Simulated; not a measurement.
# PrB6, PBE: a self-consistent calculation at fixed positions

Program: an electronic-structure code (development build), plane waves with its own PAW datasets. The cell is strained, with displaced atoms. It was generated, and needn't be a real material.

## Input

Lengths are in Å, energies in eV and positions fractional. Keys for the starting density, mixing and convergence are left out.

```yaml
crystal:
  lattice:
    - [4.036448, -0.038279, 0.042372]
    - [-0.038279, 4.0906, 0.015648]
    - [0.042372, 0.015648, 4.146422]
  atoms:
    - { symbol: Pr, position: [0.999891, 0.00732, 0.019728] }
    - { symbol: B, position: [0.562126, 0.478294, 0.186189] }
    - { symbol: B, position: [0.509057, 0.557486, 0.771462] }
    - { symbol: B, position: [0.219802, 0.486687, 0.493005] }
    - { symbol: B, position: [0.815714, 0.449554, 0.559027] }
    - { symbol: B, position: [0.59298, 0.194474, 0.458578] }
    - { symbol: B, position: [0.513194, 0.76293, 0.515226] }
kpoints:
  mp_grid: { grid: [5, 5, 4], shift: [0.5, 0.0, 0.5] }
magnetization:
  spin_polarized: true
scf:
  occupations: { method: fermi_dirac }
hamiltonian:
  pseudopotentials: { kind: paw }
  xc: pbe
basis:
  ecutwfc: 420
```

## Result

- Free energy: -7869.3072 eV per cell, -1124.1867 eV per atom (its zero depends on the PAW datasets)
- Energy extrapolated to zero smearing: -7869.2201 eV per cell
- Valence electrons: 31
- k-points at the start of the run: 50
- Spin: collinear
- Total spin moment of the cell: about 2.1 μB

Electrons near each atom are the smooth valence density's integral over a sphere (radii in Å: Pr 1.40, B 1.15). The spheres may overlap, only waves up to 11 Å⁻¹ are summed, and the values aren't ionic charges. The spin moments are the program's own, from other spheres that don't overlap.

| Atom | Electrons | Spin moment, μB |
|---|---|---|
| Pr 1 | 10.46 | 1.95 |
| B 2 | 3.44 | -0.01 |
| B 3 | 4.07 | 0.00 |
| B 4 | 3.58 | -0.01 |
| B 5 | 4.03 | 0.00 |
| B 6 | 3.75 | 0.00 |
| B 7 | 4.01 | 0.00 |

Long-wave Fourier components of the smooth valence density, as its integral over the cell times exp(-iG·r), in electrons:

| h k l | d, Å | Re | Im |
|---|---|---|---|
| 0 0 1 | 4.146 | 1.06 | -0.51 |
| 0 1 0 | 4.090 | 0.96 | -0.62 |
| 1 0 0 | 4.035 | 1.51 | 2.08 |
| 0 1 1 | 2.923 | 5.68 | -1.16 |
| 1 0 1 | 2.922 | 6.45 | -1.06 |
| 1 -1 0 | 2.900 | 5.62 | 0.98 |
| 0 1 -1 | 2.900 | 7.63 | 1.44 |
| 1 0 -1 | 2.862 | 6.12 | 0.05 |
| 1 1 0 | 2.846 | 7.28 | -1.24 |
| 1 -1 1 | 2.387 | 5.03 | -0.95 |
| 1 1 1 | 2.369 | 5.34 | -0.72 |
| 1 -1 -1 | 2.366 | 6.30 | -0.38 |
| 1 1 -1 | 2.324 | 3.29 | 0.28 |
| 0 0 2 | 2.073 | 3.84 | -1.25 |

This state isn't known to be the ground state. An open f shell has many self-consistent states, and a run often ends in a higher one.
